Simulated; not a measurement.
# Co2BiYO6, r2SCAN: a self-consistent calculation at fixed positions

Program: an electronic-structure code (development build), plane waves with its own PAW datasets. The cell is a known structure type with other elements put in, at an estimated volume. It was generated, and needn't be a real material.

## Input

Lengths are in Å, energies in eV and positions fractional. Keys for the starting density, mixing and convergence are left out.

```yaml
crystal:
  lattice:
    - [0.0, 3.788439, 3.788439]
    - [3.788439, 0.0, 3.788439]
    - [3.788439, 3.788439, 0.0]
  atoms:
    - { symbol: Co, position: [0.25, 0.25, 0.25] }
    - { symbol: Co, position: [0.75, 0.75, 0.75] }
    - { symbol: Bi, position: [0.0, 0.0, 0.0] }
    - { symbol: "Y", position: [0.5, 0.5, 0.5] }
    - { symbol: O, position: [0.754, 0.246, 0.246] }
    - { symbol: O, position: [0.246, 0.754, 0.246] }
    - { symbol: O, position: [0.246, 0.754, 0.754] }
    - { symbol: O, position: [0.754, 0.246, 0.754] }
    - { symbol: O, position: [0.246, 0.246, 0.754] }
    - { symbol: O, position: [0.754, 0.754, 0.246] }
kpoints:
  mp_grid: { grid: [4, 4, 4], shift: [0.0, 0.0, 0.0] }
magnetization:
  spin_polarized: false
scf:
  occupations: { method: cold, width: 0.0733 }
  lower_state_search: "off"
hamiltonian:
  pseudopotentials: { kind: paw }
  xc: r2scan
basis:
  ecutwfc: 500
```

## Result

- Free energy: -29926.4181 eV per cell, -2992.6418 eV per atom (its zero depends on the PAW datasets)
- Energy extrapolated to zero smearing: -29926.4154 eV per cell
- Valence electrons: 96
- k-points at the start of the run: 8
- Spin: not polarised

Electrons near each atom are the smooth valence density's integral over a sphere (radii in Å: Co 1.39, Bi 1.40, Y 1.40, O 0.95). The spheres may overlap, only waves up to 11 Å⁻¹ are summed, and the values aren't ionic charges.

| Atom | Electrons |
|---|---|
| Co 1 | 15.67 |
| Co 2 | 15.67 |
| Bi 3 | 14.99 |
| Y 4 | 10.85 |
| O 5 | 5.91 |
| O 6 | 5.91 |
| O 7 | 5.91 |
| O 8 | 5.91 |
| O 9 | 5.91 |
| O 10 | 5.91 |

Long-wave Fourier components of the smooth valence density, as its integral over the cell times exp(-iG·r), in electrons:

| h k l | d, Å | Re | Im |
|---|---|---|---|
| 0 0 1 | 4.375 | 3.79 | 0.00 |
| 0 1 0 | 4.375 | 3.79 | 0.00 |
| 1 0 0 | 4.375 | 3.79 | 0.00 |
| 1 1 1 | 4.375 | 3.79 | 0.00 |
| 0 1 1 | 3.788 | -0.95 | 0.00 |
| 1 0 1 | 3.788 | -0.95 | 0.00 |
| 1 1 0 | 3.788 | -0.95 | 0.00 |
| 0 1 -1 | 2.679 | 26.8 | 0.00 |
| 1 0 -1 | 2.679 | 26.8 | 0.00 |
| 1 1 2 | 2.679 | 26.8 | 0.00 |
| 1 2 1 | 2.679 | 26.8 | 0.00 |
| 1 -1 0 | 2.679 | 26.8 | 0.00 |
| 2 1 1 | 2.679 | 26.8 | 0.00 |
| 0 1 2 | 2.284 | 1.71 | 0.00 |

This state isn't known to be the ground state.
